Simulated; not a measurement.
# ErRu2Sb2, r2SCAN +U: a self-consistent calculation at fixed positions

Program: an electronic-structure code (development build), plane waves with its own PAW datasets. The cell is a known structure type with other elements put in, then strained and with its atoms displaced. It was generated, and needn't be a real material.

## Input

Lengths are in Å, energies in eV and positions fractional. Keys for the starting density, mixing and convergence are left out.

```yaml
crystal:
  lattice:
    - [0.012949, 4.521906, -0.021182]
    - [4.367242, 0.012949, -0.145654]
    - [2.359658, 2.292086, -5.416198]
  atoms:
    - { symbol: Er, position: [0.974368, 0.000222, 0.01228], spin: 3.0 }
    - { symbol: Ru, position: [0.750136, 0.254543, 0.491218], spin: -2.0 }
    - { symbol: Ru, position: [0.270601, 0.778628, 0.481239], spin: 2.0 }
    - { symbol: Sb, position: [0.35812, 0.356303, 0.267697], spin: 0.0 }
    - { symbol: Sb, position: [0.6211, 0.638641, 0.724848], spin: 0.0 }
kpoints:
  mp_grid: { grid: [4, 5, 4], shift: [0.0, 0.5, 0.5] }
magnetization:
  spin_polarized: true
scf:
  occupations: { method: gaussian, width: 0.0166 }
hamiltonian:
  pseudopotentials: { kind: paw }
  xc: r2scan
  hubbard:
    projectors: all-electron-ortho-atomic
    sites:
      - { species: Er, l: f, u_eff: 3.89 }
      - { species: Ru, l: d, u_eff: 1.78 }
basis:
  ecutwfc: 500
```

## Result

- Free energy: -36877.4470 eV per cell, -7375.4894 eV per atom (its zero depends on the PAW datasets)
- Energy extrapolated to zero smearing: -36877.4469 eV per cell
- Valence electrons: 84
- k-points at the start of the run: 40
- Spin: collinear
- Total spin moment of the cell: about 3.1 μB

Electrons near each atom are the smooth valence density's integral over a sphere (radii in Å: Er 1.40, Ru 1.40, Sb 1.40). The spheres may overlap, only waves up to 11 Å⁻¹ are summed, and the values aren't ionic charges. The spin moments are the program's own, from other spheres that don't overlap.

| Atom | Electrons | Spin moment, μB |
|---|---|---|
| Er 1 | 19.60 | 3.06 |
| Ru 2 | 15.43 | 0.01 |
| Ru 3 | 15.51 | 0.01 |
| Sb 4 | 13.59 | 0.00 |
| Sb 5 | 13.45 | 0.00 |

Long-wave Fourier components of the smooth valence density, as its integral over the cell times exp(-iG·r), in electrons:

| h k l | d, Å | Re | Im |
|---|---|---|---|
| 0 0 1 | 5.324 | -11.8 | -3.88 |
| 1 0 1 | 4.176 | 3.71 | 0.20 |
| 1 0 0 | 4.149 | 0.23 | 1.87 |
| 0 1 1 | 4.130 | 0.75 | -1.92 |
| 0 1 0 | 3.946 | 4.86 | -0.41 |
| 1 1 1 | 3.147 | 12.7 | 4.86 |
| 1 -1 0 | 3.130 | 12.4 | 2.49 |
| 0 1 2 | 2.845 | 27.6 | -1.27 |
| 1 0 2 | 2.804 | 27.7 | 1.66 |
| 1 0 -1 | 2.780 | 28.5 | 3.53 |
| 1 1 2 | 2.775 | 29.4 | -0.16 |
| 1 -1 -1 | 2.747 | 29.7 | 2.31 |
| 0 1 -1 | 2.669 | 24.8 | 1.27 |
| 0 0 2 | 2.662 | 14.2 | 0.20 |

This state isn't known to be the ground state. An open f shell has many self-consistent states, and a run often ends in a higher one.
